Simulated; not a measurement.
# Cu2Ce2I2, a composed functional: a self-consistent calculation at fixed positions

Program: an electronic-structure code (development build), plane waves with its own PAW datasets. The cell is a known structure type with other elements put in, then strained and with its atoms displaced. It was generated, and needn't be a real material.

## Input

Lengths are in Å, energies in eV and positions fractional. Keys for the starting density, mixing and convergence are left out.

```yaml
crystal:
  lattice:
    - [2.28502, 3.983355, 0.022383]
    - [-2.159684, 3.910993, -0.001665]
    - [0.053651, 0.026686, 10.230342]
  atoms:
    - { symbol: Cu, position: [0.353928, 0.345338, 0.754879] }
    - { symbol: Cu, position: [0.680041, 0.649046, 0.248964] }
    - { symbol: Ce, position: [0.032085, 0.967705, 0.999162] }
    - { symbol: Ce, position: [0.992356, 0.034304, 0.498288] }
    - { symbol: I, position: [0.355226, 0.311008, 0.24742] }
    - { symbol: I, position: [0.659804, 0.657414, 0.760151] }
kpoints:
  mp_grid: { grid: [5, 5, 2], shift: [0.0, 0.0, 0.5] }
magnetization:
  spin_polarized: false
scf:
  occupations: { method: fermi_dirac }
  lower_state_search: standard
hamiltonian:
  pseudopotentials: { kind: paw }
  xc: { exchange: r2scan, correlation: pbe }
basis:
  ecutwfc: 500
```

## Result

- Free energy: -41493.0788 eV per cell, -6915.5131 eV per atom (its zero depends on the PAW datasets)
- Energy extrapolated to zero smearing: -41492.8351 eV per cell
- Valence electrons: 96
- k-points at the start of the run: 25
- Spin: not polarised

Electrons near each atom are the smooth valence density's integral over a sphere (radii in Å: Cu 1.40, Ce 1.40, I 1.40). The spheres may overlap, only waves up to 11 Å⁻¹ are summed, and the values aren't ionic charges.

| Atom | Electrons |
|---|---|
| Cu 1 | 18.50 |
| Cu 2 | 18.48 |
| Ce 3 | 9.21 |
| Ce 4 | 9.19 |
| I 5 | 15.16 |
| I 6 | 15.15 |

Long-wave Fourier components of the smooth valence density, as its integral over the cell times exp(-iG·r), in electrons:

| h k l | d, Å | Re | Im |
|---|---|---|---|
| 0 0 1 | 10.230 | 1.97 | -0.10 |
| 0 0 2 | 5.115 | -45.2 | 2.42 |
| 1 1 0 | 3.946 | -11.1 | -0.53 |
| 1 0 0 | 3.926 | -18.0 | 1.47 |
| 0 1 0 | 3.819 | -17.5 | -1.51 |
| 1 1 1 | 3.687 | -8.73 | 4.53 |
| 1 0 1 | 3.680 | 6.93 | -3.33 |
| 1 1 -1 | 3.675 | 7.74 | -2.80 |
| 1 0 -1 | 3.651 | -8.84 | 0.69 |
| 0 1 -1 | 3.586 | -6.09 | 4.16 |
| 0 1 1 | 3.570 | 4.58 | 0.96 |
| 0 0 3 | 3.410 | -4.37 | 0.16 |
| 1 0 2 | 3.132 | 36.4 | -3.73 |
| 1 1 2 | 3.132 | 31.3 | -1.81 |

This state isn't known to be the ground state.
